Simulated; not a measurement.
# Fe2S4K4, r2SCAN: a self-consistent calculation at fixed positions

Program: an electronic-structure code (development build), plane waves with its own PAW datasets. The cell is a known structure type with other elements put in, then strained and with its atoms displaced. It was generated, and needn't be a real material.

## Input

Lengths are in Å, energies in eV and positions fractional. Keys for the starting density, mixing and convergence are left out.

```yaml
crystal:
  lattice:
    - [0.033981, -0.013627, 6.233621]
    - [7.039675, 0.021203, 0.038122]
    - [3.522172, 6.426719, -3.111682]
  atoms:
    - { symbol: Fe, position: [0.230878, 0.999854, 0.02818] }
    - { symbol: Fe, position: [0.737722, 0.966284, 0.039802] }
    - { symbol: S, position: [0.912454, 0.297316, 0.80223] }
    - { symbol: S, position: [0.045061, 0.72405, 0.189486] }
    - { symbol: S, position: [0.62105, 0.098216, 0.192046] }
    - { symbol: S, position: [0.364705, 0.932207, 0.788363] }
    - { symbol: K, position: [0.11591, 0.220551, 0.270256] }
    - { symbol: K, position: [0.869271, 0.749555, 0.753264] }
    - { symbol: K, position: [0.38002, 0.482038, 0.721031] }
    - { symbol: K, position: [0.679995, 0.524566, 0.273385] }
kpoints:
  mp_grid: { grid: [3, 3, 3], shift: [0.0, 0.5, 0.0] }
magnetization:
  spin_polarized: false
scf:
  occupations: { method: methfessel_paxton, width: 0.0178 }
  lower_state_search: "off"
hamiltonian:
  pseudopotentials: { kind: paw }
  xc: r2scan
basis:
  ecutwfc: 500
```

## Result

- Free energy: -18769.9973 eV per cell, -1876.9997 eV per atom (its zero depends on the PAW datasets)
- Energy extrapolated to zero smearing: -18769.9973 eV per cell
- Valence electrons: 92
- k-points at the start of the run: 14
- Spin: not polarised

Electrons near each atom are the smooth valence density's integral over a sphere (radii in Å: Fe 1.40, S 1.32, K 1.40). The spheres may overlap, only waves up to 11 Å⁻¹ are summed, and the values aren't ionic charges.

| Atom | Electrons |
|---|---|
| Fe 1 | 15.38 |
| Fe 2 | 15.87 |
| S 3 | 5.29 |
| S 4 | 5.50 |
| S 5 | 5.40 |
| S 6 | 5.22 |
| K 7 | 7.84 |
| K 8 | 7.84 |
| K 9 | 7.83 |
| K 10 | 7.87 |

Long-wave Fourier components of the smooth valence density, as its integral over the cell times exp(-iG·r), in electrons:

| h k l | d, Å | Re | Im |
|---|---|---|---|
| 0 0 1 | 6.409 | 32.1 | -5.78 |
| 0 1 1 | 6.186 | 24.7 | -3.69 |
| 0 1 0 | 6.154 | 21.9 | 2.78 |
| 1 0 -1 | 5.615 | -2.88 | 3.97 |
| 1 0 0 | 5.596 | 4.75 | 3.06 |
| 1 1 0 | 4.692 | -4.94 | -2.86 |
| 1 -1 -1 | 4.642 | 0.95 | -0.67 |
| 1 1 1 | 3.787 | -7.65 | 2.32 |
| 1 1 -1 | 3.785 | 2.29 | -0.83 |
| 1 -1 -2 | 3.772 | -5.61 | 3.11 |
| 1 -1 0 | 3.746 | 9.13 | -3.64 |
| 0 1 2 | 3.662 | 33.0 | -8.15 |
| 0 1 -1 | 3.643 | 33.2 | 9.72 |
| 1 0 -2 | 3.531 | -2.65 | -4.82 |

This state isn't known to be the ground state.
